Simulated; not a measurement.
# Rb2AuSnTe4, revPBE: a self-consistent calculation at fixed positions

Program: an electronic-structure code (development build), plane waves with its own PAW datasets. The cell is a known structure type with other elements put in, then strained and with its atoms displaced. It was generated, and needn't be a real material.

## Input

Lengths are in Å, energies in eV and positions fractional. Keys for the starting density, mixing and convergence are left out.

```yaml
crystal:
  lattice:
    - [-4.284696, 4.343488, 3.609173]
    - [4.286804, -4.360699, 3.631839]
    - [4.257428, 4.33343, -3.629366]
  atoms:
    - { symbol: Rb, position: [0.49418, 0.995203, 0.473236] }
    - { symbol: Rb, position: [0.98602, 0.47908, 0.510571] }
    - { symbol: Au, position: [0.500033, 0.476898, 0.021068] }
    - { symbol: Sn, position: [0.01617, 0.002099, 0.009299] }
    - { symbol: Te, position: [0.456925, 0.432515, 0.376984] }
    - { symbol: Te, position: [0.591103, 0.962675, 0.010361] }
    - { symbol: Te, position: [0.042697, 0.05477, 0.637784] }
    - { symbol: Te, position: [0.909488, 0.547833, 0.01262] }
kpoints:
  mp_grid: { grid: [3, 3, 3], shift: [0.5, 0.0, 0.5] }
magnetization:
  spin_polarized: false
scf:
  occupations: { method: fermi_dirac }
  lower_state_search: "off"
hamiltonian:
  pseudopotentials: { kind: paw }
  xc: revpbe
basis:
  ecutwfc: 420
```

## Result

- Free energy: -53682.2022 eV per cell, -6710.2753 eV per atom (its zero depends on the PAW datasets)
- Energy extrapolated to zero smearing: -53682.1132 eV per cell
- Valence electrons: 115
- k-points at the start of the run: 14
- Spin: not polarised

Electrons near each atom are the smooth valence density's integral over a sphere (radii in Å: Rb 1.40, Au 1.40, Sn 1.40, Te 1.40). The spheres may overlap, only waves up to 11 Å⁻¹ are summed, and the values aren't ionic charges.

| Atom | Electrons |
|---|---|
| Rb 1 | 7.50 |
| Rb 2 | 7.50 |
| Au 3 | 17.76 |
| Sn 4 | 12.13 |
| Te 5 | 14.11 |
| Te 6 | 14.06 |
| Te 7 | 14.09 |
| Te 8 | 14.08 |

Long-wave Fourier components of the smooth valence density, as its integral over the cell times exp(-iG·r), in electrons:

| h k l | d, Å | Re | Im |
|---|---|---|---|
| 1 -1 0 | 6.107 | 23.1 | -4.82 |
| 0 0 1 | 6.069 | 23.0 | -4.73 |
| 0 1 -1 | 5.572 | -3.60 | -6.03 |
| 1 0 0 | 5.547 | -4.91 | 6.58 |
| 0 1 0 | 5.526 | -3.94 | -6.17 |
| 1 0 -1 | 5.522 | -5.07 | -3.98 |
| 1 -1 1 | 4.338 | 1.61 | -2.94 |
| 1 -1 -1 | 4.272 | 6.59 | -3.04 |
| 1 1 -1 | 3.620 | -9.92 | 1.44 |
| 1 -2 1 | 3.425 | -1.90 | 31.2 |
| 2 -1 0 | 3.412 | -3.58 | -23.7 |
| 0 1 -2 | 3.411 | -6.25 | 17.9 |
| 1 0 1 | 3.400 | -2.44 | 30.6 |
| 1 -2 0 | 3.398 | -3.94 | 30.8 |

This state isn't known to be the ground state.
